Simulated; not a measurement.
# WFeBa2O5, a composed functional: a self-consistent calculation at fixed positions

Program: an electronic-structure code (development build), plane waves with its own PAW datasets. The cell is a crystal's, with a point defect. It was generated, and needn't be a real material.

## Input

Lengths are in Å, energies in eV and positions fractional. Keys for the starting density, mixing and convergence are left out.

```yaml
crystal:
  lattice:
    - [-2.905917, 2.904668, 4.101561]
    - [2.910954, -2.90038, 4.102092]
    - [2.904348, 2.898811, -4.098524]
  atoms:
    - { symbol: W, position: [0.999539, 0.002628, 0.98444] }
    - { symbol: Fe, position: [0.49136, 0.494483, 0.986115] }
    - { symbol: Ba, position: [0.759967, 0.233412, 0.491541] }
    - { symbol: Ba, position: [0.251733, 0.746219, 0.500778] }
    - { symbol: O, position: [0.225673, 0.269614, 0.49504] }
    - { symbol: O, position: [0.268759, 0.739584, 0.997303] }
    - { symbol: O, position: [0.796938, 0.759337, 0.513521] }
    - { symbol: O, position: [0.269222, 0.223177, 0.010375] }
    - { symbol: O, position: [0.793066, 0.785952, 0.014468] }
kpoints:
  mp_grid: { grid: [4, 4, 5], shift: [0.5, 0.0, 0.5] }
magnetization:
  spin_polarized: false
scf:
  occupations: { method: fermi_dirac }
  lower_state_search: "off"
hamiltonian:
  pseudopotentials: { kind: paw }
  xc: { exchange: { rpbe: 0.69, pbe: 0.31 }, correlation: pbe }
total_charge: -1
basis:
  ecutwfc: 420
```

## Result

- Free energy: -29625.0137 eV per cell, -3291.6682 eV per atom (its zero depends on the PAW datasets)
- Energy extrapolated to zero smearing: -29624.9155 eV per cell
- Valence electrons: 81
- k-points at the start of the run: 40
- Spin: not polarised

Electrons near each atom are the smooth valence density's integral over a sphere (radii in Å: W 1.40, Fe 1.40, Ba 1.40, O 0.95). The spheres may overlap, only waves up to 11 Å⁻¹ are summed, and the values aren't ionic charges.

| Atom | Electrons |
|---|---|
| W 1 | 13.09 |
| Fe 2 | 15.77 |
| Ba 3 | 7.46 |
| Ba 4 | 7.46 |
| O 5 | 5.68 |
| O 6 | 5.68 |
| O 7 | 5.72 |
| O 8 | 5.73 |
| O 9 | 5.75 |

Long-wave Fourier components of the smooth valence density, as its integral over the cell times exp(-iG·r), in electrons:

| h k l | d, Å | Re | Im |
|---|---|---|---|
| 0 1 0 | 4.747 | -1.42 | 4.62 |
| 1 0 -1 | 4.742 | -5.91 | -5.74 |
| 1 0 0 | 4.740 | -0.45 | -6.37 |
| 0 1 -1 | 4.736 | -0.88 | 4.89 |
| 1 -1 0 | 4.109 | 26.8 | 1.02 |
| 0 0 1 | 4.107 | 17.1 | 1.40 |
| 1 1 -1 | 4.102 | 17.5 | -1.39 |
| 1 -1 -1 | 2.908 | 20.1 | -2.39 |
| 1 1 0 | 2.905 | 12.3 | 4.17 |
| 0 2 -1 | 2.903 | 20.5 | -2.47 |
| 2 0 -1 | 2.903 | 19.9 | 1.89 |
| 1 -1 1 | 2.902 | 20.1 | 0.18 |
| 1 1 -2 | 2.900 | 11.7 | -1.44 |
| 1 -2 0 | 2.479 | -3.79 | 3.57 |

This state isn't known to be the ground state.
